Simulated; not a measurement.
# B4Nd2, BLYP: a self-consistent calculation at fixed positions

Program: an electronic-structure code (development build), plane waves with its own PAW datasets. The cell is a known structure type with other elements put in, then strained and with its atoms displaced. It was generated, and needn't be a real material.

## Input

Lengths are in Å, energies in eV and positions fractional. Keys for the starting density, mixing and convergence are left out.

```yaml
crystal:
  lattice:
    - [0.037841, 3.751736, 0.00297]
    - [3.739272, 0.037841, -0.015448]
    - [1.914034, 1.889891, -6.221385]
  atoms:
    - { symbol: B, position: [0.434193, 0.414708, 0.146137] }
    - { symbol: B, position: [0.178495, 0.621715, 0.655241] }
    - { symbol: B, position: [0.273975, 0.775364, 0.364099] }
    - { symbol: B, position: [0.593789, 0.557871, 0.828036] }
    - { symbol: Nd, position: [0.999121, 0.049799, 0.988312] }
    - { symbol: Nd, position: [0.748418, 0.273401, 0.509675] }
kpoints:
  mp_grid: { grid: [5, 5, 3], shift: [0.0, 0.5, 0.0] }
magnetization:
  spin_polarized: false
scf:
  occupations: { method: methfessel_paxton, width: 0.0468 }
  lower_state_search: "off"
hamiltonian:
  pseudopotentials: { kind: paw }
  xc: blyp
basis:
  ecutwfc: 420
```

## Result

- Free energy: -15323.6566 eV per cell, -2553.9428 eV per atom (its zero depends on the PAW datasets)
- Energy extrapolated to zero smearing: -15323.6573 eV per cell
- Valence electrons: 40
- k-points at the start of the run: 38
- Spin: not polarised

Electrons near each atom are the smooth valence density's integral over a sphere (radii in Å: B 1.15, Nd 1.40). The spheres may overlap, only waves up to 11 Å⁻¹ are summed, and the values aren't ionic charges.

| Atom | Electrons |
|---|---|
| B 1 | 2.57 |
| B 2 | 2.81 |
| B 3 | 2.69 |
| B 4 | 2.71 |
| Nd 5 | 11.64 |
| Nd 6 | 11.68 |

Long-wave Fourier components of the smooth valence density, as its integral over the cell times exp(-iG·r), in electrons:

| h k l | d, Å | Re | Im |
|---|---|---|---|
| 0 0 1 | 6.215 | -0.37 | 1.92 |
| 1 0 0 | 3.593 | 5.38 | 5.01 |
| 1 0 1 | 3.590 | 4.20 | -4.49 |
| 0 1 1 | 3.588 | 7.40 | 2.22 |
| 0 1 0 | 3.572 | 2.13 | -7.75 |
| 0 0 2 | 3.107 | 11.5 | 0.06 |
| 0 1 2 | 2.787 | 4.05 | -6.05 |
| 1 0 -1 | 2.783 | 5.86 | -5.26 |
| 1 0 2 | 2.778 | 6.23 | 6.55 |
| 0 1 -1 | 2.764 | 5.71 | 3.16 |
| 1 1 1 | 2.675 | 0.15 | -0.97 |
| 1 -1 0 | 2.622 | -0.21 | 0.80 |
| 1 1 2 | 2.461 | 11.3 | -1.48 |
| 1 1 0 | 2.453 | 11.6 | -1.43 |

This state isn't known to be the ground state.
